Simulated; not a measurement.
# ScCd, a composed functional: a self-consistent calculation at fixed positions

Program: an electronic-structure code (development build), plane waves with its own PAW datasets. The cell is a known structure type with other elements put in, then strained and with its atoms displaced. It was generated, and needn't be a real material.

## Input

Lengths are in Å, energies in eV and positions fractional. Keys for the starting density, mixing and convergence are left out.

```yaml
crystal:
  lattice:
    - [3.75084, -0.002836, -0.015344]
    - [-0.002836, 3.746686, -0.062394]
    - [-0.015344, -0.062394, 3.714702]
  atoms:
    - { symbol: Sc, position: [0.023977, 0.99601, 0.977003] }
    - { symbol: Cd, position: [0.46064, 0.471381, 0.473428] }
kpoints:
  mp_grid: { grid: [5, 5, 5], shift: [0.0, 0.0, 0.5] }
magnetization:
  spin_polarized: false
scf:
  occupations: { method: methfessel_paxton, width: 0.0556 }
  lower_state_search: "off"
hamiltonian:
  pseudopotentials: { kind: paw }
  xc: { exchange: { b88: 0.69, slater: 0.31 }, correlation: pbe }
basis:
  ecutwfc: 420
```

## Result

- Free energy: -10326.4408 eV per cell, -5163.2204 eV per atom (its zero depends on the PAW datasets)
- Energy extrapolated to zero smearing: -10326.4407 eV per cell
- Valence electrons: 31
- k-points at the start of the run: 63
- Spin: not polarised

Electrons near each atom are the smooth valence density's integral over a sphere (radii in Å: Sc 1.40, Cd 1.40). The spheres may overlap, only waves up to 11 Å⁻¹ are summed, and the values aren't ionic charges.

| Atom | Electrons |
|---|---|
| Sc 1 | 9.27 |
| Cd 2 | 18.74 |

Long-wave Fourier components of the smooth valence density, as its integral over the cell times exp(-iG·r), in electrons:

| h k l | d, Å | Re | Im |
|---|---|---|---|
| 1 0 0 | 3.751 | -7.59 | -4.89 |
| 0 1 0 | 3.745 | -7.72 | -2.57 |
| 0 0 1 | 3.713 | -7.80 | -1.49 |
| 0 1 -1 | 2.682 | 17.9 | -0.51 |
| 1 -1 0 | 2.652 | 17.7 | -0.15 |
| 1 0 -1 | 2.650 | 17.5 | -0.64 |
| 1 1 0 | 2.648 | 16.6 | 4.37 |
| 1 0 1 | 2.628 | 16.6 | 4.86 |
| 0 1 1 | 2.594 | 16.7 | 5.00 |
| 1 1 -1 | 2.187 | -5.36 | -3.85 |
| 1 -1 1 | 2.177 | -5.24 | -2.50 |
| 1 -1 -1 | 2.140 | -5.60 | -0.43 |
| 1 1 1 | 2.126 | -3.69 | -5.43 |
| 2 0 0 | 1.875 | 11.0 | 2.91 |

This state isn't known to be the ground state.
